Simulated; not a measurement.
# K2Cl2Se6, r2SCAN: a self-consistent calculation at fixed positions

Program: an electronic-structure code (development build), plane waves with its own PAW datasets. The cell is a known structure type with other elements put in, at an estimated volume. It was generated, and needn't be a real material.

## Input

Lengths are in Å, energies in eV and positions fractional. Keys for the starting density, mixing and convergence are left out.

```yaml
crystal:
  lattice:
    - [2.484556, -5.806686, 0.0]
    - [2.484556, -2.371798, -5.300211]
    - [5.543176, 5.806686, 0.0]
  atoms:
    - { symbol: K, position: [0.712, 0.644, 0.068] }
    - { symbol: K, position: [0.288, 0.356, 0.932] }
    - { symbol: Cl, position: [0.322, 0.839, 0.483] }
    - { symbol: Cl, position: [0.678, 0.161, 0.517] }
    - { symbol: Se, position: [0.75, 0.77, 0.66] }
    - { symbol: Se, position: [0.14, 0.09, 0.66] }
    - { symbol: Se, position: [0.43, 0.48, 0.66] }
    - { symbol: Se, position: [0.25, 0.23, 0.34] }
    - { symbol: Se, position: [0.86, 0.91, 0.34] }
    - { symbol: Se, position: [0.57, 0.52, 0.34] }
kpoints:
  mp_grid: { grid: [4, 4, 3], shift: [0.5, 0.0, 0.5] }
magnetization:
  spin_polarized: false
scf:
  occupations: { method: fermi_dirac }
  lower_state_search: "off"
hamiltonian:
  pseudopotentials: { kind: paw }
  xc: r2scan
basis:
  ecutwfc: 500
```

## Result

- Free energy: -38113.4381 eV per cell, -3811.3438 eV per atom (its zero depends on the PAW datasets)
- Energy extrapolated to zero smearing: -38113.4317 eV per cell
- Valence electrons: 128
- k-points at the start of the run: 24
- Spin: not polarised

Electrons near each atom are the smooth valence density's integral over a sphere (radii in Å: K 1.40, Cl 1.28, Se 1.40). The spheres may overlap, only waves up to 11 Å⁻¹ are summed, and the values aren't ionic charges.

| Atom | Electrons |
|---|---|
| K 1 | 7.89 |
| K 2 | 7.89 |
| Cl 3 | 6.48 |
| Cl 4 | 6.48 |
| Se 5 | 15.04 |
| Se 6 | 15.04 |
| Se 7 | 15.04 |
| Se 8 | 15.04 |
| Se 9 | 15.04 |
| Se 10 | 15.04 |

Long-wave Fourier components of the smooth valence density, as its integral over the cell times exp(-iG·r), in electrons:

| h k l | d, Å | Re | Im |
|---|---|---|---|
| 0 0 1 | 7.152 | -45.4 | 0.00 |
| 1 0 -1 | 5.300 | -3.78 | 0.00 |
| 1 1 0 | 5.300 | -3.78 | 0.00 |
| 0 1 0 | 5.300 | -3.78 | 0.00 |
| 0 1 1 | 4.873 | -15.0 | 0.00 |
| 1 0 0 | 4.873 | -15.0 | 0.00 |
| 1 1 -1 | 4.873 | -15.0 | 0.00 |
| 1 1 1 | 3.830 | -8.61 | 0.00 |
| 1 0 -2 | 3.830 | -8.61 | 0.00 |
| 0 1 -1 | 3.830 | -8.61 | 0.00 |
| 0 0 2 | 3.576 | -15.5 | 0.00 |
| 0 1 2 | 3.376 | 11.6 | 0.00 |
| 1 0 1 | 3.376 | 11.6 | 0.00 |
| 1 1 -2 | 3.376 | 11.6 | 0.00 |

This state isn't known to be the ground state.
